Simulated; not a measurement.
# Si4Li4Ga4, a composed functional: a self-consistent calculation at fixed positions

Program: an electronic-structure code (development build), plane waves with its own PAW datasets. The cell is strained, with displaced atoms. It was generated, and needn't be a real material.

## Input

Lengths are in Å, energies in eV and positions fractional. Keys for the starting density, mixing and convergence are left out.

```yaml
crystal:
  lattice:
    - [-2.860018, 3.257787, 6.147548]
    - [3.10262, -2.966357, 6.123134]
    - [3.017543, 3.148296, 0.133508]
  atoms:
    - { symbol: Si, position: [0.236326, 0.228676, 0.989585] }
    - { symbol: Si, position: [0.244517, 0.762059, 0.473218] }
    - { symbol: Si, position: [0.739212, 0.260022, 0.519639] }
    - { symbol: Si, position: [0.744659, 0.725846, 0.942001] }
    - { symbol: Li, position: [0.037227, 0.965562, 0.975584] }
    - { symbol: Li, position: [0.999498, 0.527338, 0.524298] }
    - { symbol: Li, position: [0.488964, 0.017768, 0.499473] }
    - { symbol: Li, position: [0.49119, 0.51004, 0.037496] }
    - { symbol: Ga, position: [0.129679, 0.109014, 0.516897] }
    - { symbol: Ga, position: [0.111503, 0.628194, 0.993167] }
    - { symbol: Ga, position: [0.628838, 0.113818, 0.019052] }
    - { symbol: Ga, position: [0.585381, 0.625818, 0.46706] }
kpoints:
  mp_grid: { grid: [3, 3, 4], shift: [0.0, 0.0, 0.5] }
magnetization:
  spin_polarized: false
scf:
  occupations: { method: fermi_dirac }
  lower_state_search: "off"
hamiltonian:
  pseudopotentials: { kind: paw }
  xc:
    exchange: { pbe: { weight: 1.0, kappa: 0.731, mu: 0.1204 } }
    correlation: pbe
basis:
  ecutwfc: 420
```

## Result

- Free energy: -18226.2941 eV per cell, -1518.8578 eV per atom (its zero depends on the PAW datasets)
- Energy extrapolated to zero smearing: -18226.2672 eV per cell
- Valence electrons: 80
- k-points at the start of the run: 18
- Spin: not polarised

Electrons near each atom are the smooth valence density's integral over a sphere (radii in Å: Si 1.40, Li 1.40, Ga 1.40). The spheres may overlap, only waves up to 11 Å⁻¹ are summed, and the values aren't ionic charges.

| Atom | Electrons |
|---|---|
| Si 1 | 3.05 |
| Si 2 | 3.21 |
| Si 3 | 3.01 |
| Si 4 | 3.04 |
| Li 5 | 2.80 |
| Li 6 | 2.71 |
| Li 7 | 2.74 |
| Li 8 | 2.76 |
| Ga 9 | 12.14 |
| Ga 10 | 12.03 |
| Ga 11 | 11.96 |
| Ga 12 | 12.13 |

Long-wave Fourier components of the smooth valence density, as the integral over the cell of the density times exp(-iG·r), in electrons:

| h k l | d, Å | Re | Im |
|---|---|---|---|
| 1 0 0 | 7.058 | -1.21 | -2.52 |
| 0 1 0 | 7.033 | 1.57 | 2.57 |
| 1 1 0 | 6.127 | 2.50 | -0.47 |
| 0 0 1 | 4.351 | 0.06 | -0.90 |
| 1 -1 0 | 4.306 | -0.48 | -1.20 |
| 1 0 1 | 3.825 | 4.63 | 7.31 |
| 0 1 1 | 3.701 | 0.60 | 1.81 |
| 0 1 -1 | 3.699 | -1.30 | -1.08 |
| 2 1 0 | 3.696 | -5.17 | 2.76 |
| 1 2 0 | 3.685 | -1.18 | 1.02 |
| 1 1 1 | 3.654 | -2.84 | 36.6 |
| 1 0 -1 | 3.593 | 0.44 | -2.28 |
| 2 0 0 | 3.529 | 6.86 | -39.1 |
| 0 2 0 | 3.517 | 4.39 | -40.0 |

This state isn't known to be the ground state.
